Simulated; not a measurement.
# VCl2, ωPBEh: a self-consistent calculation at fixed positions

Program: an electronic-structure code (development build), plane waves with its own PAW datasets. The cell matches entry 1528165 of the Crystallography Open Database, at 0.984 times its volume per atom.

## Input

Lengths are in Å, energies in eV and positions fractional. Keys for the starting density, mixing and convergence are left out.

```yaml
crystal:
  lattice:
    - [1.790552, 3.101326, 0.0]
    - [-1.790552, 3.101326, 0.0]
    - [0.0, 0.0, 5.799399]
  atoms:
    - { symbol: V, position: [0.0, 0.0, 0.0], spin: 2.0 }
    - { symbol: Cl, position: [0.3333, 0.3334, 0.25] }
    - { symbol: Cl, position: [0.6667, 0.6666, 0.75] }
kpoints:
  mp_grid: { grid: [4, 4, 2], shift: [0, 0, 0] }
magnetization:
  spin_polarized: true
scf:
  occupations: { method: gaussian, width: 0.0124 }
hamiltonian:
  pseudopotentials: { kind: paw }
  xc: wpbeh
basis:
  ecutwfc: 420
```

## Result

The hybrid ran on the mesh above. Its free energy and density were then corrected to a 6×6×3 mesh, by adding the change that a PBE run showed between the two meshes.

- Free energy: -5078.8469 eV per cell, -1692.9490 eV per atom (its zero depends on the PAW datasets)
- Valence electrons: 27
- k-points at the start of the run: 14
- Spin: collinear
- Total spin moment of the cell: about 3.0 μB

Electrons near each atom are the smooth valence density's integral over a sphere (radii in Å: V 1.40, Cl 1.28). The spheres may overlap, only waves up to 11 Å⁻¹ are summed, and the values aren't ionic charges. The spin moments are the program's own, from other spheres that don't overlap.

| Atom | Electrons | Spin moment, μB |
|---|---|---|
| V 1 | 11.89 | 2.54 |
| Cl 2 | 6.29 | 0.00 |
| Cl 3 | 6.29 | 0.00 |

Long-wave Fourier components of the smooth valence density, as its integral over the cell times exp(-iG·r), in electrons:

| h k l | d, Å | Re | Im |
|---|---|---|---|
| 0 0 1 | 5.799 | 11.2 | 0.00 |
| 0 1 0 | 3.101 | 4.85 | 0.00 |
| 1 0 0 | 3.101 | 4.85 | 0.00 |
| 1 1 0 | 3.101 | 4.85 | 0.00 |
| 0 0 2 | 2.900 | 1.52 | 0.00 |
| 0 1 1 | 2.735 | 2.52 | 0.00 |
| 0 1 -1 | 2.735 | 13.0 | 0.00 |
| 1 0 1 | 2.735 | 2.51 | 0.00 |
| 1 0 -1 | 2.735 | 13.0 | 0.00 |
| 1 1 1 | 2.735 | 13.0 | 0.00 |
| 1 1 -1 | 2.735 | 2.51 | 0.00 |
| 0 1 2 | 2.118 | 7.81 | 0.00 |
| 0 1 -2 | 2.118 | 7.97 | 0.00 |
| 1 0 2 | 2.118 | 7.81 | 0.00 |

This state isn't known to be the ground state.
